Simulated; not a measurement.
# NdRbO2, r2SCAN with spin-orbit coupling: a self-consistent calculation at fixed positions

Program: an electronic-structure code (development build), plane waves with its own PAW datasets. The cell is strained, with displaced atoms. It was generated, and needn't be a real material.

## Input

Lengths are in Å, energies in eV and positions fractional. Keys for the starting density, mixing and convergence are left out.

```yaml
crystal:
  lattice:
    - [1.802418, 3.122667, -0.000425]
    - [-1.802012, 3.122433, -0.000327]
    - [-0.00031, -2.082479, 6.46662]
  atoms:
    - { symbol: Nd, position: [0.462105, 0.534589, 0.498001], spin: 3, spin_axis: [0.49991, 0.86608, -0.00012] }
    - { symbol: Rb, position: [0.019263, 0.977952, 0.98481] }
    - { symbol: O, position: [0.23882, 0.203535, 0.669138] }
    - { symbol: O, position: [0.776783, 0.778545, 0.342203] }
kpoints:
  mp_grid: { grid: [6, 6, 3], shift: [0.0, 0.0, 0.5] }
magnetization:
  noncollinear: true
  spin_orbit: true
scf:
  occupations: { method: gaussian, width: 0.2326 }
hamiltonian:
  pseudopotentials: { kind: paw_fr }
  xc: r2scan
basis:
  ecutwfc: 500
```

## Result

- Free energy: -11746.2729 eV per cell, -2936.5682 eV per atom (its zero depends on the PAW datasets)
- Energy extrapolated to zero smearing: -11746.2729 eV per cell
- Valence electrons: 35
- k-points at the start of the run: 108
- Spin: spinor wavefunctions
- Total spin moment of the cell: about (1.5, 2.6, 0.0) μB

Electrons near each atom are the smooth valence density's integral over a sphere (radii in Å: Nd 1.40, Rb 1.40, O 0.95). The spheres may overlap, only waves up to 11 Å⁻¹ are summed, and the values aren't ionic charges. The spin moments are the program's own, under a smooth weight round each atom that overlaps its neighbours', so an atom can show some of a neighbour's spin and they needn't add up to the total.

| Atom | Electrons | Spin moment (x, y, z), μB |
|---|---|---|
| Nd 1 | 11.74 | 1.41, 2.44, 0.00 |
| Rb 2 | 7.50 | 0.00, 0.00, 0.00 |
| O 3 | 5.71 | 0.02, 0.04, 0.00 |
| O 4 | 5.72 | 0.03, 0.04, 0.00 |

Long-wave Fourier components of the smooth valence density, as its integral over the cell times exp(-iG·r), in electrons:

| h k l | d, Å | Re | Im |
|---|---|---|---|
| 0 0 1 | 6.466 | -10.3 | 0.77 |
| 0 0 2 | 3.233 | 7.12 | 1.36 |
| 1 1 -1 | 3.083 | -0.72 | -0.31 |
| 1 0 0 | 3.082 | -1.20 | -2.18 |
| 0 1 0 | 3.082 | -0.16 | 2.18 |
| 1 1 0 | 2.972 | 2.03 | 0.14 |
| 1 0 -1 | 2.972 | 2.01 | 0.69 |
| 0 1 -1 | 2.972 | 1.76 | -2.11 |
| 1 1 -2 | 2.626 | 15.2 | -0.12 |
| 1 0 1 | 2.625 | 15.4 | 0.70 |
| 0 1 1 | 2.625 | 14.7 | -0.19 |
| 1 0 -2 | 2.433 | 4.40 | -1.79 |
| 1 1 1 | 2.432 | 4.11 | -0.01 |
| 0 1 -2 | 2.432 | 3.98 | 1.76 |

This state isn't known to be the ground state. An open f shell has many self-consistent states, and a run often ends in a higher one.
